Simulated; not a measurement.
# Co2Se2, PBE: a self-consistent calculation at fixed positions

Program: an electronic-structure code (development build), plane waves with its own PAW datasets. The cell is strained, with displaced atoms. It was generated, and needn't be a real material.

## Input

Lengths are in Å, energies in eV and positions fractional. Keys for the starting density, mixing and convergence are left out.

```yaml
crystal:
  lattice:
    - [1.829733, 3.179816, -0.008257]
    - [-1.819732, 3.174042, -0.016145]
    - [0.01152, -0.020576, 5.343567]
  atoms:
    - { symbol: Co, position: [0.02804, 0.956224, 0.019619] }
    - { symbol: Co, position: [0.003441, 0.035914, 0.501332] }
    - { symbol: Se, position: [0.367996, 0.317085, 0.272008] }
    - { symbol: Se, position: [0.653083, 0.715865, 0.77454] }
kpoints:
  mp_grid: { grid: [6, 6, 4], shift: [0.0, 0.5, 0.5] }
magnetization:
  spin_polarized: false
scf:
  occupations: { method: fermi_dirac }
  lower_state_search: "off"
hamiltonian:
  pseudopotentials: { kind: paw }
  xc: pbe
basis:
  ecutwfc: 420
```

## Result

- Free energy: -21190.8131 eV per cell, -5297.7033 eV per atom (its zero depends on the PAW datasets)
- Energy extrapolated to zero smearing: -21190.7435 eV per cell
- Valence electrons: 66
- k-points at the start of the run: 72
- Spin: not polarised

Electrons near each atom are the smooth valence density's integral over a sphere (radii in Å: Co 1.39, Se 1.40). The spheres may overlap, only waves up to 11 Å⁻¹ are summed, and the values aren't ionic charges.

| Atom | Electrons |
|---|---|
| Co 1 | 16.82 |
| Co 2 | 16.79 |
| Se 3 | 15.19 |
| Se 4 | 15.14 |

Long-wave Fourier components of the smooth valence density, as the integral over the cell of the density times exp(-iG·r), in electrons:

| h k l | d, Å | Re | Im |
|---|---|---|---|
| 0 0 1 | 5.343 | 0.10 | -1.78 |
| 1 1 0 | 3.177 | 13.4 | 0.19 |
| 1 0 0 | 3.169 | 11.7 | -1.62 |
| 0 1 0 | 3.160 | 18.1 | 1.36 |
| 1 1 -1 | 2.740 | -17.1 | 5.94 |
| 0 1 -1 | 2.729 | 18.6 | 8.11 |
| 1 0 -1 | 2.726 | 15.7 | 0.79 |
| 1 0 1 | 2.726 | -16.1 | 0.15 |
| 1 1 1 | 2.721 | 16.4 | -2.50 |
| 0 1 1 | 2.711 | -18.5 | 9.36 |
| 0 0 2 | 2.672 | 4.19 | 2.71 |
| 1 1 -2 | 2.053 | 27.2 | 2.12 |
| 0 1 -2 | 2.048 | 23.2 | 3.81 |
| 1 0 -2 | 2.043 | 29.3 | 2.88 |

This state isn't known to be the ground state. Spin polarisation was switched off, and a magnetic state may lie much lower.
